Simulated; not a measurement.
# Ni4B4, r2SCAN0: a self-consistent calculation at fixed positions

Program: an electronic-structure code (development build), plane waves with its own PAW datasets. The cell is a known structure type with other elements put in, then strained and with its atoms displaced. It was generated, and needn't be a real material.

## Input

Lengths are in Å, energies in eV and positions fractional. Keys for the starting density, mixing and convergence are left out.

```yaml
crystal:
  lattice:
    - [4.057085, 0.064471, 0.064853]
    - [0.085618, 5.25031, 0.100347]
    - [0.054323, 0.063293, 3.370134]
  atoms:
    - { symbol: Ni, position: [0.113201, 0.180185, 0.249621] }
    - { symbol: Ni, position: [0.91345, 0.830143, 0.765289] }
    - { symbol: Ni, position: [0.634137, 0.322009, 0.713951] }
    - { symbol: Ni, position: [0.371715, 0.668844, 0.247288] }
    - { symbol: B, position: [0.644096, 0.025817, 0.273984] }
    - { symbol: B, position: [0.352943, 0.9742, 0.720606] }
    - { symbol: B, position: [0.160781, 0.421404, 0.698267] }
    - { symbol: B, position: [0.849724, 0.516936, 0.239044] }
kpoints:
  mp_grid: { grid: [3, 2, 3], shift: [0, 0, 0] }
magnetization:
  spin_polarized: false
scf:
  occupations: { method: fermi_dirac }
hamiltonian:
  pseudopotentials: { kind: paw }
  xc: r2scan0
basis:
  ecutwfc: 500
```

## Result

The hybrid ran on the mesh above. Its free energy and density were then corrected to a 5×4×5 mesh, by adding the change that an r2SCAN run showed between the two meshes.

- Free energy: -23994.2404 eV per cell, -2999.2800 eV per atom (its zero depends on the PAW datasets)
- Valence electrons: 84
- k-points at the start of the run: 10
- Spin: not polarised

Electrons near each atom are the smooth valence density's integral over a sphere (radii in Å: Ni 1.38, B 1.15). The spheres may overlap, only waves up to 11 Å⁻¹ are summed, and the values aren't ionic charges.

| Atom | Electrons |
|---|---|
| Ni 1 | 18.41 |
| Ni 2 | 18.09 |
| Ni 3 | 18.30 |
| Ni 4 | 18.06 |
| B 5 | 2.82 |
| B 6 | 2.90 |
| B 7 | 2.88 |
| B 8 | 2.84 |

Long-wave Fourier components of the smooth valence density, as the integral over the cell of the density times exp(-iG·r), in electrons:

| h k l | d, Å | Re | Im |
|---|---|---|---|
| 0 1 0 | 5.246 | -0.07 | -1.74 |
| 1 0 0 | 4.054 | 3.73 | -1.80 |
| 0 0 1 | 3.367 | -2.56 | -0.53 |
| 1 1 0 | 3.257 | 19.4 | 0.40 |
| 1 -1 0 | 3.160 | 12.7 | -0.66 |
| 0 1 1 | 2.883 | 1.60 | 6.02 |
| 0 1 -1 | 2.787 | 1.79 | 2.40 |
| 1 0 1 | 2.631 | -27.1 | 0.39 |
| 0 2 0 | 2.623 | -26.0 | 0.84 |
| 1 0 -1 | 2.551 | 32.6 | -2.96 |
| 1 1 1 | 2.400 | -31.6 | 2.53 |
| 1 -1 1 | 2.307 | 34.3 | 0.62 |
| 1 -1 -1 | 2.302 | -30.0 | 2.99 |
| 1 1 -1 | 2.287 | 26.4 | -2.05 |

This state isn't known to be the ground state. Spin polarisation was switched off, and a magnetic state may lie much lower.
